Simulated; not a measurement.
# IrLa2In8, a composed functional: a self-consistent calculation at fixed positions

Program: an electronic-structure code (development build), plane waves with its own PAW datasets. The cell is strained, with displaced atoms. It was generated, and needn't be a real material.

## Input

Lengths are in Å, energies in eV and positions fractional. Keys for the starting density, mixing and convergence are left out.

```yaml
crystal:
  lattice:
    - [4.696844, -0.017685, 0.016581]
    - [-0.017685, 4.697306, -0.019417]
    - [0.04338, -0.0508, 12.291293]
  atoms:
    - { symbol: Ir, position: [0.01152, 0.007994, 0.495138] }
    - { symbol: La, position: [0.008236, 0.992859, 0.800745] }
    - { symbol: La, position: [0.994846, 0.987738, 0.191281] }
    - { symbol: In, position: [0.504635, 0.992568, 0.999471] }
    - { symbol: In, position: [0.983842, 0.516346, 0.994816] }
    - { symbol: In, position: [0.017251, 0.489058, 0.611176] }
    - { symbol: In, position: [0.479938, 0.008193, 0.624029] }
    - { symbol: In, position: [0.998413, 0.512104, 0.38175] }
    - { symbol: In, position: [0.508999, 0.04246, 0.38304] }
    - { symbol: In, position: [0.496045, 0.501237, 0.805801] }
    - { symbol: In, position: [0.481303, 0.525138, 0.186944] }
kpoints:
  mp_grid: { grid: [4, 4, 2], shift: [0.0, 0.0, 0.0] }
magnetization:
  spin_polarized: false
scf:
  occupations: { method: fermi_dirac }
  lower_state_search: "off"
hamiltonian:
  pseudopotentials: { kind: paw }
  xc: { exchange: { slater: 0.17, rpbe: 0.83 }, correlation: pbe }
basis:
  ecutwfc: 420
```

## Result

- Free energy: -68895.9657 eV per cell, -6263.2696 eV per atom (its zero depends on the PAW datasets)
- Energy extrapolated to zero smearing: -68895.8874 eV per cell
- Valence electrons: 143
- k-points at the start of the run: 20
- Spin: not polarised

Electrons near each atom are the smooth valence density's integral over a sphere (radii in Å: Ir 1.40, La 1.40, In 1.40). The spheres may overlap, only waves up to 11 Å⁻¹ are summed, and the values aren't ionic charges.

| Atom | Electrons |
|---|---|
| Ir 1 | 16.03 |
| La 2 | 8.30 |
| La 3 | 8.29 |
| In 4 | 11.46 |
| In 5 | 11.46 |
| In 6 | 11.56 |
| In 7 | 11.54 |
| In 8 | 11.56 |
| In 9 | 11.54 |
| In 10 | 11.47 |
| In 11 | 11.47 |

Long-wave Fourier components of the smooth valence density, as its integral over the cell times exp(-iG·r), in electrons:

| h k l | d, Å | Re | Im |
|---|---|---|---|
| 0 0 1 | 12.291 | -12.3 | 0.31 |
| 0 0 2 | 6.145 | 11.9 | 0.39 |
| 0 1 0 | 4.697 | 7.22 | 0.27 |
| 1 0 0 | 4.697 | 7.43 | -2.94 |
| 0 1 -1 | 4.400 | -16.2 | 5.23 |
| 1 0 1 | 4.397 | -14.9 | 2.01 |
| 1 0 -1 | 4.377 | -18.1 | 3.73 |
| 0 1 1 | 4.376 | -14.1 | 5.27 |
| 0 0 3 | 4.097 | 1.36 | -2.22 |
| 0 1 -2 | 3.747 | 13.6 | -1.00 |
| 1 0 2 | 3.744 | 14.8 | 2.70 |
| 1 0 -2 | 3.719 | 20.7 | -0.35 |
| 0 1 2 | 3.717 | 16.9 | -1.25 |
| 1 -1 0 | 3.334 | -12.4 | -1.89 |

This state isn't known to be the ground state.
